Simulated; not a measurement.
# Co2Zr2O8, r2SCAN: a self-consistent calculation at fixed positions

Program: an electronic-structure code (development build), plane waves with its own PAW datasets. The cell is a known structure type with other elements put in, at an estimated volume. It was generated, and needn't be a real material.

## Input

Lengths are in Å, energies in eV and positions fractional. Keys for the starting density, mixing and convergence are left out.

```yaml
crystal:
  lattice:
    - [-3.214511, 3.214511, 2.910965]
    - [3.214511, -3.214511, 2.910965]
    - [3.214511, 3.214511, -2.910965]
  atoms:
    - { symbol: Co, position: [0.375, 0.625, 0.75] }
    - { symbol: Co, position: [0.625, 0.375, 0.25] }
    - { symbol: Zr, position: [0.875, 0.125, 0.75] }
    - { symbol: Zr, position: [0.125, 0.875, 0.25] }
    - { symbol: O, position: [0.2618, 0.1961, 0.0657] }
    - { symbol: O, position: [0.1961, 0.6304, 0.9343] }
    - { symbol: O, position: [0.6304, 0.1961, 0.4343] }
    - { symbol: O, position: [0.1961, 0.2618, 0.5657] }
    - { symbol: O, position: [0.7382, 0.8039, 0.9343] }
    - { symbol: O, position: [0.8039, 0.7382, 0.4343] }
    - { symbol: O, position: [0.3696, 0.8039, 0.5657] }
    - { symbol: O, position: [0.8039, 0.3696, 0.0657] }
kpoints:
  mp_grid: { grid: [4, 4, 4], shift: [0.5, 0.5, 0.5] }
magnetization:
  spin_polarized: false
scf:
  occupations: { method: fermi_dirac }
  lower_state_search: "off"
hamiltonian:
  pseudopotentials: { kind: paw }
  xc: r2scan
basis:
  ecutwfc: 500
```

## Result

- Free energy: -23202.3753 eV per cell, -1933.5313 eV per atom (its zero depends on the PAW datasets)
- Energy extrapolated to zero smearing: -23202.3063 eV per cell
- Valence electrons: 106
- k-points at the start of the run: 11
- Spin: not polarised

Electrons near each atom are the smooth valence density's integral over a sphere (radii in Å: Co 1.39, Zr 1.40, O 0.95). The spheres may overlap, only waves up to 11 Å⁻¹ are summed, and the values aren't ionic charges.

| Atom | Electrons |
|---|---|
| Co 1 | 21.15 |
| Co 2 | 21.15 |
| Zr 3 | 10.43 |
| Zr 4 | 10.43 |
| O 5 | 5.98 |
| O 6 | 5.98 |
| O 7 | 5.98 |
| O 8 | 5.98 |
| O 9 | 5.98 |
| O 10 | 5.98 |
| O 11 | 5.98 |
| O 12 | 5.98 |

Long-wave Fourier components of the smooth valence density, as its integral over the cell times exp(-iG·r), in electrons:

| h k l | d, Å | Re | Im |
|---|---|---|---|
| 0 1 0 | 4.315 | -9.74 | 0.00 |
| 0 1 -1 | 4.315 | 9.74 | 0.00 |
| 1 0 0 | 4.315 | -9.74 | 0.00 |
| 1 0 -1 | 4.315 | -9.74 | 0.00 |
| 1 -1 1 | 3.215 | -44.0 | 0.00 |
| 1 -1 -1 | 3.215 | 44.0 | 0.00 |
| 0 1 1 | 2.578 | -19.0 | 0.00 |
| 0 1 -2 | 2.578 | 19.0 | 0.00 |
| 1 0 1 | 2.578 | 19.0 | 0.00 |
| 1 0 -2 | 2.578 | 19.0 | 0.00 |
| 1 -2 0 | 2.578 | 19.0 | 0.00 |
| 1 -2 1 | 2.578 | 19.0 | 0.00 |
| 2 -1 0 | 2.578 | 19.0 | 0.00 |
| 2 -1 -1 | 2.578 | -19.0 | 0.00 |

This state isn't known to be the ground state.
